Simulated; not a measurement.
# YbSe2Na, PBEsol: a self-consistent calculation at fixed positions

Program: an electronic-structure code (development build), plane waves with its own PAW datasets. The cell is a known structure type with other elements put in, then strained and with its atoms displaced. It was generated, and needn't be a real material.

## Input

Lengths are in Å, energies in eV and positions fractional. Keys for the starting density, mixing and convergence are left out.

```yaml
crystal:
  lattice:
    - [3.963051, 0.03224, 0.006682]
    - [-1.953605, 3.476204, -0.002467]
    - [-1.960951, 1.149689, 6.549258]
  atoms:
    - { symbol: Yb, position: [0.018197, 0.005936, 0.001905] }
    - { symbol: Se, position: [0.270828, 0.733663, 0.775083] }
    - { symbol: Se, position: [0.752384, 0.278703, 0.227183] }
    - { symbol: Na, position: [0.511986, 0.508966, 0.496682] }
kpoints:
  mp_grid: { grid: [5, 5, 3], shift: [0.5, 0.0, 0.5] }
magnetization:
  spin_polarized: false
scf:
  occupations: { method: fermi_dirac }
  lower_state_search: "off"
hamiltonian:
  pseudopotentials: { kind: paw }
  xc: pbesol
basis:
  ecutwfc: 420
```

## Result

- Free energy: -26006.5775 eV per cell, -6501.6444 eV per atom (its zero depends on the PAW datasets)
- Energy extrapolated to zero smearing: -26006.4884 eV per cell
- Valence electrons: 65
- k-points at the start of the run: 38
- Spin: not polarised

Electrons near each atom are the smooth valence density's integral over a sphere (radii in Å: Yb 1.40, Se 1.40, Na 1.40). The spheres may overlap, only waves up to 11 Å⁻¹ are summed, and the values aren't ionic charges.

| Atom | Electrons |
|---|---|
| Yb 1 | 22.15 |
| Se 2 | 15.15 |
| Se 3 | 15.16 |
| Na 4 | 8.30 |

Long-wave Fourier components of the smooth valence density, as its integral over the cell times exp(-iG·r), in electrons:

| h k l | d, Å | Re | Im |
|---|---|---|---|
| 0 0 1 | 6.552 | 17.9 | -0.46 |
| 0 1 0 | 3.438 | 7.26 | -0.14 |
| 1 0 0 | 3.420 | 9.12 | -1.38 |
| 1 -1 -1 | 3.371 | 11.6 | -0.89 |
| 0 1 1 | 3.291 | 0.97 | -0.03 |
| 0 0 2 | 3.276 | 2.04 | 0.19 |
| 1 0 -1 | 3.269 | 1.01 | -0.91 |
| 1 -1 0 | 3.235 | 1.43 | -0.68 |
| 0 1 -1 | 2.846 | 42.5 | -1.54 |
| 1 0 1 | 2.839 | 42.7 | -3.99 |
| 1 -1 -2 | 2.805 | 42.9 | -1.63 |
| 0 1 2 | 2.611 | 5.53 | -0.66 |
| 1 0 -2 | 2.598 | 3.90 | -0.34 |
| 1 -1 1 | 2.585 | 1.83 | -1.06 |

This state isn't known to be the ground state.
